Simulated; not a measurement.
# YRu3B2, r2SCAN: a self-consistent calculation at fixed positions

Program: an electronic-structure code (development build), plane waves with its own PAW datasets. The cell is a known structure type with other elements put in, at an estimated volume. It was generated, and needn't be a real material.

## Input

Lengths are in Å, energies in eV and positions fractional. Keys for the starting density, mixing and convergence are left out.

```yaml
crystal:
  lattice:
    - [5.520262, 0.0, 0.0]
    - [-2.760131, 4.780688, 0.0]
    - [0.0, 0.0, 3.023838]
  atoms:
    - { symbol: "Y", position: [0.0, 0.0, 0.0] }
    - { symbol: Ru, position: [0.5, 0.0, 0.5] }
    - { symbol: Ru, position: [0.5, 0.5, 0.5] }
    - { symbol: Ru, position: [0.0, 0.5, 0.5] }
    - { symbol: B, position: [0.3333, 0.6667, 0.0] }
    - { symbol: B, position: [0.6666, 0.3333, 0.0] }
kpoints:
  mp_grid: { grid: [4, 4, 6], shift: [0.0, 0.0, 0.5] }
magnetization:
  spin_polarized: false
scf:
  occupations: { method: fermi_dirac }
  lower_state_search: "off"
hamiltonian:
  pseudopotentials: { kind: paw }
  xc: r2scan
basis:
  ecutwfc: 500
```

## Result

- Free energy: -21847.9954 eV per cell, -3641.3326 eV per atom (its zero depends on the PAW datasets)
- Energy extrapolated to zero smearing: -21847.9251 eV per cell
- Valence electrons: 65
- k-points at the start of the run: 21
- Spin: not polarised

Electrons near each atom are the smooth valence density's integral over a sphere (radii in Å: Y 1.40, Ru 1.40, B 1.15). The spheres may overlap, only waves up to 11 Å⁻¹ are summed, and the values aren't ionic charges.

| Atom | Electrons |
|---|---|
| Y 1 | 8.92 |
| Ru 2 | 15.50 |
| Ru 3 | 15.50 |
| Ru 4 | 15.50 |
| B 5 | 3.13 |
| B 6 | 3.13 |

Long-wave Fourier components of the smooth valence density, as its integral over the cell times exp(-iG·r), in electrons:

| h k l | d, Å | Re | Im |
|---|---|---|---|
| 0 1 0 | 4.781 | -7.31 | 0.00 |
| 1 0 0 | 4.781 | -7.31 | 0.00 |
| 1 -1 0 | 4.781 | -7.31 | 0.00 |
| 0 0 1 | 3.024 | -21.1 | 0.00 |
| 1 1 0 | 2.760 | -2.00 | 0.00 |
| 1 -2 0 | 2.760 | -2.00 | 0.00 |
| 2 -1 0 | 2.760 | -2.00 | 0.00 |
| 0 1 1 | 2.555 | 11.4 | 0.00 |
| 0 1 -1 | 2.555 | 11.4 | 0.00 |
| 1 0 1 | 2.555 | 11.4 | 0.00 |
| 1 0 -1 | 2.555 | 11.4 | 0.00 |
| 1 -1 1 | 2.555 | 11.4 | 0.00 |
| 1 -1 -1 | 2.555 | 11.4 | 0.00 |
| 0 2 0 | 2.390 | 25.4 | 0.00 |

This state isn't known to be the ground state.
